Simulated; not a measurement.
# W3Mn3SiIn2, PBE: a self-consistent calculation at fixed positions

Program: an electronic-structure code (development build), plane waves with its own PAW datasets. The cell is a known structure type with other elements put in, then strained and with its atoms displaced. It was generated, and needn't be a real material.

## Input

Lengths are in Å, energies in eV and positions fractional. Keys for the starting density, mixing and convergence are left out.

```yaml
crystal:
  lattice:
    - [6.597134, -0.002061, -0.072384]
    - [-3.300352, 5.806986, 0.051962]
    - [-0.044259, 0.011134, 4.183741]
  atoms:
    - { symbol: W, position: [0.564235, 0.976145, 0.504278] }
    - { symbol: W, position: [0.480237, 0.473713, 0.564082] }
    - { symbol: W, position: [0.985505, 0.525586, 0.421155] }
    - { symbol: Mn, position: [0.257922, 0.980869, 0.990803] }
    - { symbol: Mn, position: [0.702957, 0.708886, 0.99633] }
    - { symbol: Mn, position: [0.994806, 0.246386, 0.998325] }
    - { symbol: Si, position: [0.038885, 0.027837, 0.510056] }
    - { symbol: In, position: [0.239416, 0.626786, 0.921463] }
    - { symbol: In, position: [0.671413, 0.342558, 0.985743] }
kpoints:
  mp_grid: { grid: [3, 3, 4], shift: [0.5, 0.0, 0.0] }
magnetization:
  spin_polarized: false
scf:
  occupations: { method: fermi_dirac }
  lower_state_search: "off"
hamiltonian:
  pseudopotentials: { kind: paw }
  xc: pbe
basis:
  ecutwfc: 420
```

## Result

- Free energy: -54671.0336 eV per cell, -6074.5593 eV per atom (its zero depends on the PAW datasets)
- Energy extrapolated to zero smearing: -54670.8413 eV per cell
- Valence electrons: 117
- k-points at the start of the run: 19
- Spin: not polarised

Electrons near each atom are the smooth valence density's integral over a sphere (radii in Å: W 1.40, Mn 1.40, Si 1.40, In 1.40). The spheres may overlap, only waves up to 11 Å⁻¹ are summed, and the values aren't ionic charges.

| Atom | Electrons |
|---|---|
| W 1 | 11.94 |
| W 2 | 12.29 |
| W 3 | 12.36 |
| Mn 4 | 14.51 |
| Mn 5 | 14.62 |
| Mn 6 | 14.69 |
| Si 7 | 3.10 |
| In 8 | 12.26 |
| In 9 | 12.14 |

Long-wave Fourier components of the smooth valence density, as its integral over the cell times exp(-iG·r), in electrons:

| h k l | d, Å | Re | Im |
|---|---|---|---|
| 0 1 0 | 5.806 | -12.1 | 1.02 |
| 1 -1 0 | 5.737 | -9.16 | 0.69 |
| 1 0 0 | 5.734 | -3.43 | 2.05 |
| 0 0 1 | 4.183 | 25.3 | 6.11 |
| 1 -1 -1 | 3.415 | 7.00 | -7.97 |
| 1 0 -1 | 3.405 | 6.00 | 4.70 |
| 0 1 1 | 3.402 | 2.53 | -3.28 |
| 0 1 -1 | 3.385 | 5.13 | -0.11 |
| 1 0 1 | 3.354 | 14.6 | -10.1 |
| 1 -1 1 | 3.346 | 2.27 | -0.24 |
| 1 -2 0 | 3.339 | -5.65 | -9.59 |
| 1 1 0 | 3.337 | -1.20 | -18.4 |
| 2 -1 0 | 3.298 | -11.6 | 20.1 |
| 0 2 0 | 2.903 | 8.66 | -1.89 |

This state isn't known to be the ground state.
